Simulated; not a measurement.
# Ru3B2Ce, r2SCAN with spin-orbit coupling: a self-consistent calculation at fixed positions

Program: an electronic-structure code (development build), plane waves with its own PAW datasets. The cell is strained, with displaced atoms. It was generated, and needn't be a real material.

## Input

Lengths are in Å, energies in eV and positions fractional. Keys for the starting density, mixing and convergence are left out.

```yaml
crystal:
  lattice:
    - [5.56193564, -0.03486337, 0.03106255]
    - [-2.81116037, 4.95815261, -0.08001919]
    - [0.01680986, -0.0402972, 3.04145717]
  atoms:
    - { symbol: Ru, position: [0.51331811, 0.99624791, 0.48537367] }
    - { symbol: Ru, position: [0.50196921, 0.50418576, 0.48058836] }
    - { symbol: Ru, position: [0.9822159, 0.49593906, 0.51417257] }
    - { symbol: B, position: [0.32553993, 0.6642981, 0.02679302] }
    - { symbol: B, position: [0.67045242, 0.33964969, 0.01222124] }
    - { symbol: Ce, position: [0.99856611, 0.99541359, 0.98645336] }
kpoints:
  mp_grid: { grid: [4, 4, 6], shift: [0.0, 0.0, 0.0] }
magnetization:
  noncollinear: true
  spin_orbit: true
scf:
  occupations: { method: fermi_dirac }
hamiltonian:
  pseudopotentials: { kind: paw_fr }
  xc: r2scan
basis:
  ecutwfc: 500
```

## Result

- Free energy: -24543.7839 eV per cell, -4090.6306 eV per atom (its zero depends on the PAW datasets)
- Energy extrapolated to zero smearing: -24543.7023 eV per cell
- Valence electrons: 66
- k-points at the start of the run: 52
- Spin: spinor wavefunctions, with every site's spin moment under 0.01 μB

Electrons near each atom are the smooth valence density's integral over a sphere (radii in Å: Ru 1.40, B 1.15, Ce 1.40). The spheres may overlap, only waves up to 11 Å⁻¹ are summed, and the values aren't ionic charges.

| Atom | Electrons |
|---|---|
| Ru 1 | 15.38 |
| Ru 2 | 15.43 |
| Ru 3 | 15.49 |
| B 4 | 3.01 |
| B 5 | 3.11 |
| Ce 6 | 9.40 |

Long-wave Fourier components of the smooth valence density, as its integral over the cell times exp(-iG·r), in electrons:

| h k l | d, Å | Re | Im |
|---|---|---|---|
| 0 1 0 | 4.939 | -7.36 | 0.59 |
| 1 -1 0 | 4.872 | -7.15 | 0.24 |
| 1 0 0 | 4.821 | -7.14 | 2.77 |
| 0 0 1 | 3.041 | -21.8 | -1.21 |
| 1 -2 0 | 2.849 | -2.72 | 1.30 |
| 1 1 0 | 2.818 | -2.72 | -0.92 |
| 2 -1 0 | 2.781 | -2.83 | -3.45 |
| 0 1 -1 | 2.620 | 10.5 | -0.06 |
| 1 -1 1 | 2.606 | 10.8 | -0.97 |
| 1 0 -1 | 2.576 | 10.6 | -4.62 |
| 1 0 1 | 2.568 | 10.4 | 1.25 |
| 0 1 1 | 2.559 | 10.4 | -0.17 |
| 1 -1 -1 | 2.554 | 10.0 | 0.17 |
| 0 2 0 | 2.470 | 25.5 | 0.59 |

This state isn't known to be the ground state. An open f shell has many self-consistent states, and a run often ends in a higher one.
